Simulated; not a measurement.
# CaNb, a composed functional: a self-consistent calculation at fixed positions

Program: an electronic-structure code (development build), plane waves with its own PAW datasets. The cell is a known structure type with other elements put in, at an estimated volume. It was generated, and needn't be a real material.

## Input

Lengths are in Å, energies in eV and positions fractional. Keys for the starting density, mixing and convergence are left out.

```yaml
crystal:
  lattice:
    - [0.0, 2.58539002, 2.58539002]
    - [2.58539002, 0.0, 2.58539002]
    - [2.58539002, 2.58539002, 0.0]
  atoms:
    - { symbol: Ca, position: [0.0, 0.0, 0.0] }
    - { symbol: Nb, position: [0.5, 0.5, 0.5] }
kpoints:
  mp_grid: { grid: [6, 6, 6], shift: [0.0, 0.0, 0.0] }
magnetization:
  spin_polarized: false
scf:
  occupations: { method: fermi_dirac }
  lower_state_search: "off"
hamiltonian:
  pseudopotentials: { kind: paw }
  xc: { exchange: b88, correlation: none }
basis:
  ecutwfc: 420
```

## Result

- Free energy: -6302.5641 eV per cell, -3151.2821 eV per atom (its zero depends on the PAW datasets)
- Energy extrapolated to zero smearing: -6302.5169 eV per cell
- Valence electrons: 23
- k-points at the start of the run: 16
- Spin: not polarised

Electrons near each atom are the smooth valence density's integral over a sphere (radii in Å: Ca 1.40, Nb 1.40). The spheres may overlap, only waves up to 11 Å⁻¹ are summed, and the values aren't ionic charges.

| Atom | Electrons |
|---|---|
| Ca 1 | 9.45 |
| Nb 2 | 11.68 |

Long-wave Fourier components of the smooth valence density, as its integral over the cell times exp(-iG·r), in electrons:

| h k l | d, Å | Re | Im |
|---|---|---|---|
| 0 1 0 | 2.985 | -1.13 | 0.00 |
| 1 0 0 | 2.985 | -1.13 | 0.00 |
| 1 1 1 | 2.985 | -1.13 | 0.00 |
| 0 0 1 | 2.985 | -1.13 | 0.00 |
| 0 1 1 | 2.585 | 10.6 | 0.00 |
| 1 0 1 | 2.585 | 10.6 | 0.00 |
| 1 1 0 | 2.585 | 10.6 | 0.00 |
| 1 2 1 | 1.828 | 6.23 | 0.00 |
| 2 1 1 | 1.828 | 6.23 | 0.00 |
| 0 1 -1 | 1.828 | 6.23 | 0.00 |
| 1 0 -1 | 1.828 | 6.23 | 0.00 |
| 1 1 2 | 1.828 | 6.23 | 0.00 |
| 1 -1 0 | 1.828 | 6.23 | 0.00 |
| 0 1 2 | 1.559 | 0.18 | 0.00 |

This state isn't known to be the ground state.
